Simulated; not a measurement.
# Ti2O4, PBE: a self-consistent calculation at fixed positions

Program: an electronic-structure code (development build), plane waves with its own PAW datasets. The cell is strained, with displaced atoms. It was generated, and needn't be a real material.

## Input

Lengths are in Å, energies in eV and positions fractional. Keys for the starting density, mixing and convergence are left out.

```yaml
crystal:
  lattice:
    - [-1.88804236, 1.89656767, 4.72683297]
    - [1.89861587, -1.88006895, 4.72447784]
    - [1.87589794, 1.86792452, -4.72027512]
  atoms:
    - { symbol: Ti, position: [0.0036193, 0.9856558, 0.00186997], spin: 1.0 }
    - { symbol: Ti, position: [0.76371889, 0.22521946, 0.48913147], spin: 1.0 }
    - { symbol: O, position: [0.18128937, 0.17897734, 0.00645049] }
    - { symbol: O, position: [0.93418047, 0.43820121, 0.51560368] }
    - { symbol: O, position: [0.58062837, 0.08539345, 0.51183067] }
    - { symbol: O, position: [0.84863374, 0.80460043, 0.01585075] }
kpoints:
  mp_grid: { grid: [5, 5, 7], shift: [0.0, 0.0, 0.5] }
magnetization:
  spin_polarized: true
scf:
  occupations: { method: fermi_dirac }
hamiltonian:
  pseudopotentials: { kind: paw }
  xc: pbe
basis:
  ecutwfc: 420
```

## Result

- Free energy: -7272.3213 eV per cell, -1212.0535 eV per atom (its zero depends on the PAW datasets)
- Energy extrapolated to zero smearing: -7272.3213 eV per cell
- Valence electrons: 48
- k-points at the start of the run: 88
- Spin: collinear, with every site's spin moment under 0.01 μB

Electrons near each atom are the smooth valence density's integral over a sphere (radii in Å: Ti 1.40, O 0.95). The spheres may overlap, only waves up to 11 Å⁻¹ are summed, and the values aren't ionic charges.

| Atom | Electrons |
|---|---|
| Ti 1 | 13.05 |
| Ti 2 | 13.31 |
| O 3 | 5.89 |
| O 4 | 5.93 |
| O 5 | 5.94 |
| O 6 | 5.95 |

Long-wave Fourier components of the smooth valence density, as its integral over the cell times exp(-iG·r), in electrons:

| h k l | d, Å | Re | Im |
|---|---|---|---|
| 1 1 -1 | 4.726 | -0.42 | 0.29 |
| 0 1 0 | 3.508 | 12.6 | -11.4 |
| 1 0 -1 | 3.502 | 11.6 | -12.6 |
| 1 0 0 | 3.501 | 13.8 | 11.7 |
| 0 1 -1 | 3.493 | 10.7 | 13.7 |
| 1 -1 0 | 2.674 | 0.00 | -0.59 |
| 0 0 1 | 2.657 | 0.02 | -0.41 |
| 1 2 -1 | 2.421 | -3.24 | -1.21 |
| 2 1 -1 | 2.420 | -1.56 | 2.47 |
| 2 1 -2 | 2.416 | -0.68 | -1.32 |
| 1 2 -2 | 2.412 | -0.70 | 1.66 |
| 2 2 -2 | 2.363 | 7.68 | 0.98 |
| 2 0 -1 | 2.328 | 3.14 | -1.10 |
| 0 2 -1 | 2.326 | 1.64 | 1.86 |

This state isn't known to be the ground state.
